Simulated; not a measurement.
# Ag6Te4Rb2, a composed functional: a self-consistent calculation at fixed positions

Program: an electronic-structure code (development build), plane waves with its own PAW datasets. The cell matches entry 1510038 of the Crystallography Open Database, at 1.043 times its volume per atom.

## Input

Lengths are in Å, energies in eV and positions fractional. Keys for the starting density, mixing and convergence are left out.

```yaml
crystal:
  lattice:
    - [8.89574833, 2.34079961, 0.0]
    - [8.89574833, -2.34079961, 0.0]
    - [3.63712704, 0.0, -8.55192405]
  atoms:
    - { symbol: Ag, position: [0.6925, 0.6925, 0.542] }
    - { symbol: Ag, position: [0.3075, 0.3075, 0.458] }
    - { symbol: Te, position: [0.5204, 0.5204, 0.7735] }
    - { symbol: Te, position: [0.4796, 0.4796, 0.2265] }
    - { symbol: Te, position: [0.2018, 0.2018, 0.2991] }
    - { symbol: Te, position: [0.7982, 0.7982, 0.7009] }
    - { symbol: Ag, position: [0.0622, 0.0622, 0.5922] }
    - { symbol: Ag, position: [0.9378, 0.9378, 0.4078] }
    - { symbol: Rb, position: [0.1347, 0.1347, 0.9535] }
    - { symbol: Rb, position: [0.8653, 0.8653, 0.0465] }
    - { symbol: Ag, position: [0.5878, 0.5878, 0.3745] }
    - { symbol: Ag, position: [0.4122, 0.4122, 0.6255] }
kpoints:
  mp_grid: { grid: [4, 4, 2], shift: [0.5, 0.5, 0.5] }
magnetization:
  spin_polarized: false
scf:
  occupations: { method: fermi_dirac }
  lower_state_search: "off"
hamiltonian:
  pseudopotentials: { kind: paw }
  xc: { exchange: { rpw86: 0.15, b88: 0.85 }, correlation: lyp }
basis:
  ecutwfc: 420
```

## Result

- Free energy: -80237.7363 eV per cell, -6686.4780 eV per atom (its zero depends on the PAW datasets)
- Energy extrapolated to zero smearing: -80237.7339 eV per cell
- Valence electrons: 196
- k-points at the start of the run: 10
- Spin: not polarised

Electrons near each atom are the smooth valence density's integral over a sphere (radii in Å: Ag 1.40, Te 1.40, Rb 1.40). The spheres may overlap, only waves up to 11 Å⁻¹ are summed, and the values aren't ionic charges.

| Atom | Electrons |
|---|---|
| Ag 1 | 18.00 |
| Ag 2 | 18.00 |
| Te 3 | 14.17 |
| Te 4 | 14.17 |
| Te 5 | 14.13 |
| Te 6 | 14.13 |
| Ag 7 | 18.03 |
| Ag 8 | 18.03 |
| Rb 9 | 7.44 |
| Rb 10 | 7.44 |
| Ag 11 | 18.02 |
| Ag 12 | 18.02 |

Long-wave Fourier components of the smooth valence density, as its integral over the cell times exp(-iG·r), in electrons:

| h k l | d, Å | Re | Im |
|---|---|---|---|
| 0 0 1 | 8.552 | -79.5 | 0.00 |
| 1 1 0 | 8.186 | 17.1 | 0.00 |
| 1 1 1 | 7.578 | -3.75 | 0.00 |
| 1 1 -1 | 5.014 | 8.95 | 0.00 |
| 1 1 2 | 4.600 | -5.07 | 0.00 |
| 0 1 0 | 4.501 | -17.9 | 0.00 |
| 1 0 0 | 4.501 | -17.9 | 0.00 |
| 2 2 1 | 4.428 | 22.6 | 0.00 |
| 0 0 2 | 4.276 | 5.40 | 0.00 |
| 0 1 1 | 4.173 | -5.22 | 0.00 |
| 1 0 1 | 4.173 | -5.22 | 0.00 |
| 2 2 0 | 4.093 | 4.00 | 0.00 |
| 0 1 -1 | 3.817 | 17.6 | 0.00 |
| 1 0 -1 | 3.817 | 17.6 | 0.00 |

This state isn't known to be the ground state.
